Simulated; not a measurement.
# GeZn2Cl6, r2SCAN: a self-consistent calculation at fixed positions

Program: an electronic-structure code (development build), plane waves with its own PAW datasets. The cell is a slab in vacuum. It was generated, and needn't be a real material.

## Input

Lengths are in Å, energies in eV and positions fractional. Keys for the starting density, mixing and convergence are left out.

```yaml
crystal:
  lattice:
    - [6.62697, 0.0, 0.0]
    - [3.339707, 5.732212, 0.0]
    - [0.0, 0.0, 18.259631]
  atoms:
    - { symbol: Ge, position: [0.175851, 0.159461, 0.149166] }
    - { symbol: Zn, position: [0.506228, 0.486401, 0.221889] }
    - { symbol: Zn, position: [0.832651, 0.836307, 0.074096] }
    - { symbol: Cl, position: [0.011185, 0.480048, 0.217834] }
    - { symbol: Cl, position: [0.486039, 0.000755, 0.219122] }
    - { symbol: Cl, position: [0.323149, 0.845546, 0.075866] }
    - { symbol: Cl, position: [0.854743, 0.324248, 0.075452] }
    - { symbol: Cl, position: [0.331647, 0.321135, 0.075529] }
    - { symbol: Cl, position: [0.00801, 0.006444, 0.218159] }
kpoints:
  mp_grid: { grid: [3, 3, 1], shift: [0.0, 0.0, 0.0] }
magnetization:
  spin_polarized: false
scf:
  occupations: { method: fermi_dirac, width: 0.0375 }
  lower_state_search: "off"
hamiltonian:
  pseudopotentials: { kind: paw }
  xc: r2scan
basis:
  ecutwfc: 500
```

## Result

- Free energy: -17459.0208 eV per cell, -1939.8912 eV per atom (its zero depends on the PAW datasets)
- Energy extrapolated to zero smearing: -17459.0016 eV per cell
- Valence electrons: 80
- k-points at the start of the run: 5
- Spin: not polarised

Electrons near each atom are the smooth valence density's integral over a sphere (radii in Å: Ge 1.40, Zn 1.40, Cl 1.28). The spheres may overlap, only waves up to 11 Å⁻¹ are summed, and the values aren't ionic charges.

| Atom | Electrons |
|---|---|
| Ge 1 | 13.53 |
| Zn 2 | 10.57 |
| Zn 3 | 10.55 |
| Cl 4 | 6.24 |
| Cl 5 | 6.26 |
| Cl 6 | 6.23 |
| Cl 7 | 6.22 |
| Cl 8 | 6.22 |
| Cl 9 | 6.24 |

Long-wave Fourier components of the smooth valence density, as its integral over the cell times exp(-iG·r), in electrons:

| h k l | d, Å | Re | Im |
|---|---|---|---|
| 0 0 1 | 18.260 | 43.2 | -57.7 |
| 0 0 2 | 9.130 | -14.5 | -49.0 |
| 0 0 3 | 6.087 | -22.6 | -8.20 |
| 1 1 0 | 5.749 | -4.65 | -7.80 |
| 0 1 0 | 5.732 | 5.53 | -8.87 |
| 1 0 0 | 5.726 | 4.16 | -8.30 |
| 1 1 1 | 5.483 | -13.2 | -1.39 |
| 1 1 -1 | 5.483 | 1.93 | -4.79 |
| 0 1 1 | 5.469 | -2.27 | -5.65 |
| 0 1 -1 | 5.469 | 14.8 | -1.12 |
| 1 0 1 | 5.464 | -2.44 | -4.66 |
| 1 0 -1 | 5.464 | 13.4 | -2.22 |
| 1 1 2 | 4.865 | -11.5 | 12.5 |
| 1 1 -2 | 4.865 | 2.40 | -0.70 |

This state isn't known to be the ground state.
